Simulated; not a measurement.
# Nb2Cr4, PBE: a self-consistent calculation at fixed positions

Program: an electronic-structure code (development build), plane waves with its own PAW datasets. The cell is strained, with displaced atoms. It was generated, and needn't be a real material.

## Input

Lengths are in Å, energies in eV and positions fractional. Keys for the starting density, mixing and convergence are left out.

```yaml
crystal:
  lattice:
    - [0.170877, 3.391396, 3.49511]
    - [3.569957, 0.027705, 3.638283]
    - [3.528307, 3.492917, 0.069356]
  atoms:
    - { symbol: Nb, position: [0.976827, 0.015673, 0.00576] }
    - { symbol: Nb, position: [0.184694, 0.296702, 0.282284] }
    - { symbol: Cr, position: [0.623518, 0.619531, 0.617723] }
    - { symbol: Cr, position: [0.129516, 0.571131, 0.659361] }
    - { symbol: Cr, position: [0.651661, 0.691163, 0.058461] }
    - { symbol: Cr, position: [0.642553, 0.18452, 0.58645] }
kpoints:
  mp_grid: { grid: [5, 5, 5], shift: [0.0, 0.5, 0.5] }
magnetization:
  spin_polarized: false
scf:
  occupations: { method: fermi_dirac, width: 0.0416 }
  lower_state_search: "off"
hamiltonian:
  pseudopotentials: { kind: paw }
  xc: pbe
basis:
  ecutwfc: 420
```

## Result

- Free energy: -22613.8159 eV per cell, -3768.9693 eV per atom (its zero depends on the PAW datasets)
- Energy extrapolated to zero smearing: -22613.7965 eV per cell
- Valence electrons: 82
- k-points at the start of the run: 63
- Spin: not polarised

Electrons near each atom are the smooth valence density's integral over a sphere (radii in Å: Nb 1.40, Cr 1.40). The spheres may overlap, only waves up to 11 Å⁻¹ are summed, and the values aren't ionic charges.

| Atom | Electrons |
|---|---|
| Nb 1 | 11.41 |
| Nb 2 | 11.55 |
| Cr 3 | 14.03 |
| Cr 4 | 14.20 |
| Cr 5 | 14.03 |
| Cr 6 | 14.15 |

Long-wave Fourier components of the smooth valence density, as its integral over the cell times exp(-iG·r), in electrons:

| h k l | d, Å | Re | Im |
|---|---|---|---|
| 1 1 1 | 4.112 | -8.84 | -3.21 |
| 0 1 0 | 4.066 | -11.5 | 3.10 |
| 0 0 1 | 4.008 | -6.22 | 9.53 |
| 1 0 0 | 3.852 | -1.39 | 10.4 |
| 1 1 0 | 3.526 | -3.59 | -0.52 |
| 0 1 1 | 3.457 | 4.31 | 2.74 |
| 1 0 1 | 3.426 | 1.97 | -1.29 |
| 1 2 1 | 2.548 | 10.1 | 0.20 |
| 0 1 -1 | 2.486 | 13.6 | 14.2 |
| 1 1 2 | 2.482 | 10.7 | -5.84 |
| 2 1 1 | 2.429 | 9.04 | -4.25 |
| 1 0 -1 | 2.396 | 9.98 | 3.71 |
| 1 -1 0 | 2.388 | 9.16 | 6.87 |
| 1 2 0 | 2.160 | 22.7 | 0.26 |

This state isn't known to be the ground state.
